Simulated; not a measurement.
# Ni4Si4Nd2, a composed functional: a self-consistent calculation at fixed positions

Program: an electronic-structure code (development build), plane waves with its own PAW datasets. The cell is a slab in vacuum. It was generated, and needn't be a real material.

## Input

Lengths are in Å, energies in eV and positions fractional. Keys for the starting density, mixing and convergence are left out.

```yaml
crystal:
  lattice:
    - [4.1671, 0.0, 0.0]
    - [2.078951, 5.324798, 0.0]
    - [0.0, 0.0, 15.097608]
  atoms:
    - { symbol: Ni, position: [0.214301, 0.56289, 0.067916], spin: 2.0 }
    - { symbol: Ni, position: [0.029771, 0.848892, 0.315315], spin: 2.0 }
    - { symbol: Ni, position: [0.61212, 0.722313, 0.186809], spin: 2.0 }
    - { symbol: Ni, position: [0.449301, 0.041894, 0.450312], spin: 2.0 }
    - { symbol: Si, position: [0.567783, 0.822041, 0.022077], spin: 0.0 }
    - { symbol: Si, position: [0.399011, 0.144492, 0.287224], spin: 0.0 }
    - { symbol: Si, position: [0.24447, 0.455924, 0.232144], spin: 0.0 }
    - { symbol: Si, position: [0.060825, 0.748013, 0.487001], spin: 0.0 }
    - { symbol: Nd, position: [0.91155, 0.158466, 0.122335], spin: 3.0 }
    - { symbol: Nd, position: [0.72789, 0.436398, 0.380533], spin: 3.0 }
kpoints:
  mp_grid: { grid: [5, 4, 1], shift: [0.5, 0.0, 0.0] }
magnetization:
  spin_polarized: true
scf:
  occupations: { method: methfessel_paxton, width: 0.0764 }
hamiltonian:
  pseudopotentials: { kind: paw }
  xc: { exchange: rpbe, correlation: lda }
basis:
  ecutwfc: 420
```

## Result

- Free energy: -40932.6547 eV per cell, -4093.2655 eV per atom (its zero depends on the PAW datasets)
- Energy extrapolated to zero smearing: -40932.6548 eV per cell
- Valence electrons: 116
- k-points at the start of the run: 11
- Spin: collinear
- Total spin moment of the cell: about 7.0 μB

Electrons near each atom are the smooth valence density's integral over a sphere (radii in Å: Ni 1.38, Si 1.40, Nd 1.40). The spheres may overlap, only waves up to 11 Å⁻¹ are summed, and the values aren't ionic charges. The spin moments are the program's own, from other spheres that don't overlap.

| Atom | Electrons | Spin moment, μB |
|---|---|---|
| Ni 1 | 17.37 | 0.03 |
| Ni 2 | 17.48 | 0.02 |
| Ni 3 | 17.46 | -0.01 |
| Ni 4 | 17.31 | 0.04 |
| Si 5 | 3.04 | 0.02 |
| Si 6 | 3.95 | 0.00 |
| Si 7 | 4.01 | 0.00 |
| Si 8 | 2.97 | 0.03 |
| Nd 9 | 11.54 | 3.27 |
| Nd 10 | 11.59 | 3.19 |

Long-wave Fourier components of the smooth valence density, as its integral over the cell times exp(-iG·r), in electrons:

| h k l | d, Å | Re | Im |
|---|---|---|---|
| 0 0 1 | 15.098 | -1.60 | -72.4 |
| 0 0 2 | 7.549 | 2.82 | -2.18 |
| 0 1 0 | 5.325 | 3.56 | 20.7 |
| 0 0 3 | 5.032 | -4.42 | -29.9 |
| 0 1 1 | 5.022 | -4.73 | 6.16 |
| 0 1 -1 | 5.022 | -38.9 | 8.74 |
| 0 1 2 | 4.351 | 5.07 | 2.45 |
| 0 1 -2 | 4.351 | -5.38 | -28.2 |
| 1 0 0 | 3.882 | -3.11 | -2.58 |
| 1 1 0 | 3.880 | -0.40 | 3.48 |
| 0 0 4 | 3.774 | -9.59 | -1.05 |
| 1 0 1 | 3.760 | 14.1 | -8.06 |
| 1 0 -1 | 3.760 | 4.61 | -2.81 |
| 1 1 1 | 3.757 | 8.27 | -0.03 |

This state isn't known to be the ground state. An open f shell has many self-consistent states, and a run often ends in a higher one.
